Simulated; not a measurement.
# Cl3, revPBE0: a self-consistent calculation at fixed positions

Program: an electronic-structure code (development build), plane waves with its own PAW datasets. The system is an isolated atom, molecule or cluster in a periodic box.

## Input

Lengths are in Å, energies in eV and positions fractional. Keys for the starting density, mixing and convergence are left out.

```yaml
crystal:
  lattice:
    - [10.568314, 0.0, 0.0]
    - [0.0, 11.117664, 0.0]
    - [0.0, 0.0, 11.660707]
  atoms:
    - { symbol: Cl, position: [0.564943942, 0.494783724, 0.482512692] }
    - { symbol: Cl, position: [0.458706529, 0.413558925, 0.605700667] }
    - { symbol: Cl, position: [0.435056058, 0.586441075, 0.394299333] }
kpoints:
  mp_grid: { grid: [1, 1, 1], shift: [0, 0, 0] }
magnetization:
  spin_polarized: false
scf:
  occupations: { method: gaussian, width: 0.0121 }
hamiltonian:
  pseudopotentials: { kind: paw }
  xc: revpbe0
total_charge: -1
basis:
  ecutwfc: 420
```

## Result

- Free energy: -3247.2682 eV per cell, -1082.4227 eV per atom (its zero depends on the PAW datasets)
- Valence electrons: 22
- k-points at the start of the run: 1
- Spin: not polarised

Electrons near each atom are the smooth valence density's integral over a sphere (radii in Å: Cl 1.28). The spheres may overlap, only waves up to 11 Å⁻¹ are summed, and the values aren't ionic charges.

| Atom | Electrons |
|---|---|
| Cl 1 | 6.51 |
| Cl 2 | 6.37 |
| Cl 3 | 6.37 |

Long-wave Fourier components of the smooth valence density, as its integral over the cell times exp(-iG·r), in electrons:

| h k l | d, Å | Re | Im |
|---|---|---|---|
| 0 0 1 | 11.661 | -17.7 | -0.69 |
| 0 1 0 | 11.118 | -18.6 | -0.27 |
| 1 0 0 | 10.568 | -19.2 | -1.88 |
| 0 1 1 | 8.046 | 19.5 | 0.91 |
| 0 1 -1 | 8.046 | 10.9 | -0.44 |
| 1 0 1 | 7.831 | 15.2 | 1.22 |
| 1 0 -1 | 7.831 | 15.7 | 0.46 |
| 1 1 0 | 7.660 | 16.8 | 1.52 |
| 1 -1 0 | 7.660 | 15.7 | 0.73 |
| 1 1 1 | 6.402 | -17.3 | -2.39 |
| 1 1 -1 | 6.402 | -10.0 | 1.11 |
| 1 -1 1 | 6.402 | -8.85 | 0.95 |
| 1 -1 -1 | 6.402 | -16.8 | -0.94 |
| 0 0 2 | 5.830 | 8.35 | 1.23 |

This state isn't known to be the ground state.
